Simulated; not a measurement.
# HgO, r2SCAN: a self-consistent calculation at fixed positions

Program: an electronic-structure code (development build), plane waves with its own PAW datasets. The cell is a known structure type with other elements put in, then strained and with its atoms displaced. It was generated, and needn't be a real material.

## Input

Lengths are in Å, energies in eV and positions fractional. Keys for the starting density, mixing and convergence are left out.

```yaml
crystal:
  lattice:
    - [0.0151, 2.479384, 2.548094]
    - [2.476911, 0.018356, 2.544838]
    - [2.670834, 2.670051, -0.175567]
  atoms:
    - { symbol: Hg, position: [0.982193, 0.981135, 0.985677] }
    - { symbol: O, position: [0.201461, 0.236278, 0.26447] }
kpoints:
  mp_grid: { grid: [6, 6, 6], shift: [0.0, 0.0, 0.5] }
magnetization:
  spin_polarized: false
scf:
  occupations: { method: gaussian, width: 0.0289 }
  lower_state_search: "off"
hamiltonian:
  pseudopotentials: { kind: paw }
  xc: r2scan
basis:
  ecutwfc: 500
```

## Result

- Free energy: -14394.1862 eV per cell, -7197.0931 eV per atom (its zero depends on the PAW datasets)
- Energy extrapolated to zero smearing: -14394.1862 eV per cell
- Valence electrons: 26
- k-points at the start of the run: 108
- Spin: not polarised

Electrons near each atom are the smooth valence density's integral over a sphere (radii in Å: Hg 1.40, O 0.95). The spheres may overlap, only waves up to 11 Å⁻¹ are summed, and the values aren't ionic charges.

| Atom | Electrons |
|---|---|
| Hg 1 | 18.55 |
| O 2 | 5.57 |

Long-wave Fourier components of the smooth valence density, as the integral over the cell of the density times exp(-iG·r), in electrons:

| h k l | d, Å | Re | Im |
|---|---|---|---|
| 0 0 1 | 3.204 | 12.7 | -3.46 |
| 1 1 1 | 2.932 | 10.4 | 8.08 |
| 1 0 0 | 2.904 | 13.4 | -2.81 |
| 0 1 0 | 2.899 | 12.5 | -2.92 |
| 1 1 0 | 2.626 | 7.08 | 0.98 |
| 0 1 1 | 2.556 | 6.63 | 2.27 |
| 1 0 1 | 2.555 | 6.73 | 1.34 |
| 1 0 -1 | 1.894 | 9.70 | 1.19 |
| 0 1 -1 | 1.891 | 9.87 | 0.68 |
| 1 1 2 | 1.882 | 9.17 | 3.41 |
| 2 1 1 | 1.777 | 7.81 | 4.06 |
| 1 2 1 | 1.775 | 8.06 | 3.64 |
| 1 -1 0 | 1.740 | 8.43 | 0.46 |
| 1 1 -1 | 1.647 | 6.40 | -1.14 |

This state isn't known to be the ground state.
